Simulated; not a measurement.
# Se8Cu4Nd4, PBE: a self-consistent calculation at fixed positions

Program: an electronic-structure code (development build), plane waves with its own PAW datasets. The cell is disordered. It was generated, and needn't be a real material.

## Input

Lengths are in Å, energies in eV and positions fractional. Keys for the starting density, mixing and convergence are left out.

```yaml
crystal:
  lattice:
    - [6.207889, 0.626433, 0.268844]
    - [-0.412996, 7.270925, 0.263994]
    - [0.970312, -0.068446, 8.132308]
  atoms:
    - { symbol: Se, position: [0.100943, 0.791617, 0.472733] }
    - { symbol: Se, position: [0.624352, 0.786907, 0.00408] }
    - { symbol: Se, position: [0.023908, 0.707578, 0.92958] }
    - { symbol: Se, position: [0.876804, 0.925287, 0.728084] }
    - { symbol: Se, position: [0.600222, 0.128003, 0.905798] }
    - { symbol: Se, position: [0.398549, 0.266431, 0.633313] }
    - { symbol: Se, position: [0.747027, 0.864746, 0.388511] }
    - { symbol: Se, position: [0.160205, 0.378032, 0.892147] }
    - { symbol: Cu, position: [0.568088, 0.551541, 0.402862] }
    - { symbol: Cu, position: [0.494123, 0.426763, 0.067184] }
    - { symbol: Cu, position: [0.163225, 0.442273, 0.441653] }
    - { symbol: Cu, position: [0.244526, 0.714646, 0.169028] }
    - { symbol: Nd, position: [0.409794, 0.857104, 0.702429] }
    - { symbol: Nd, position: [0.887017, 0.265895, 0.211419] }
    - { symbol: Nd, position: [0.377486, 0.082844, 0.289827] }
    - { symbol: Nd, position: [0.771631, 0.475111, 0.722035] }
kpoints:
  mp_grid: { grid: [3, 3, 3], shift: [0.0, 0.5, 0.0] }
magnetization:
  spin_polarized: false
scf:
  occupations: { method: fermi_dirac }
  lower_state_search: "off"
hamiltonian:
  pseudopotentials: { kind: paw }
  xc: pbe
basis:
  ecutwfc: 420
```

## Result

- Free energy: -99574.6632 eV per cell, -6223.4165 eV per atom (its zero depends on the PAW datasets)
- Energy extrapolated to zero smearing: -99573.3934 eV per cell
- Valence electrons: 260
- k-points at the start of the run: 14
- Spin: not polarised

Electrons near each atom are the smooth valence density's integral over a sphere (radii in Å: Se 1.40, Cu 1.40, Nd 1.40). The spheres may overlap, only waves up to 11 Å⁻¹ are summed, and the values aren't ionic charges.

| Atom | Electrons |
|---|---|
| Se 1 | 15.21 |
| Se 2 | 15.10 |
| Se 3 | 15.17 |
| Se 4 | 15.16 |
| Se 5 | 15.16 |
| Se 6 | 15.04 |
| Se 7 | 15.06 |
| Se 8 | 15.06 |
| Cu 9 | 18.26 |
| Cu 10 | 18.37 |
| Cu 11 | 18.40 |
| Cu 12 | 18.38 |
| Nd 13 | 11.59 |
| Nd 14 | 11.49 |
| Nd 15 | 11.58 |
| Nd 16 | 11.55 |

Long-wave Fourier components of the smooth valence density, as its integral over the cell times exp(-iG·r), in electrons:

| h k l | d, Å | Re | Im |
|---|---|---|---|
| 0 0 1 | 8.084 | 2.00 | -2.72 |
| 0 1 0 | 7.279 | -24.9 | 23.7 |
| 1 0 0 | 6.160 | -21.6 | -9.83 |
| 0 1 1 | 5.447 | 8.84 | 11.2 |
| 0 1 -1 | 5.373 | -11.8 | -19.2 |
| 1 0 1 | 5.324 | -24.3 | 18.7 |
| 1 1 0 | 4.804 | -5.01 | 45.2 |
| 1 -1 0 | 4.606 | 8.50 | 2.93 |
| 1 0 -1 | 4.562 | 2.82 | -0.37 |
| 1 1 1 | 4.395 | -11.3 | -18.4 |
| 1 -1 1 | 4.206 | -5.89 | 8.38 |
| 0 0 2 | 4.042 | 17.6 | 26.4 |
| 1 1 -1 | 3.908 | 20.5 | 30.2 |
| 1 -1 -1 | 3.825 | -31.8 | 1.75 |

This state isn't known to be the ground state.
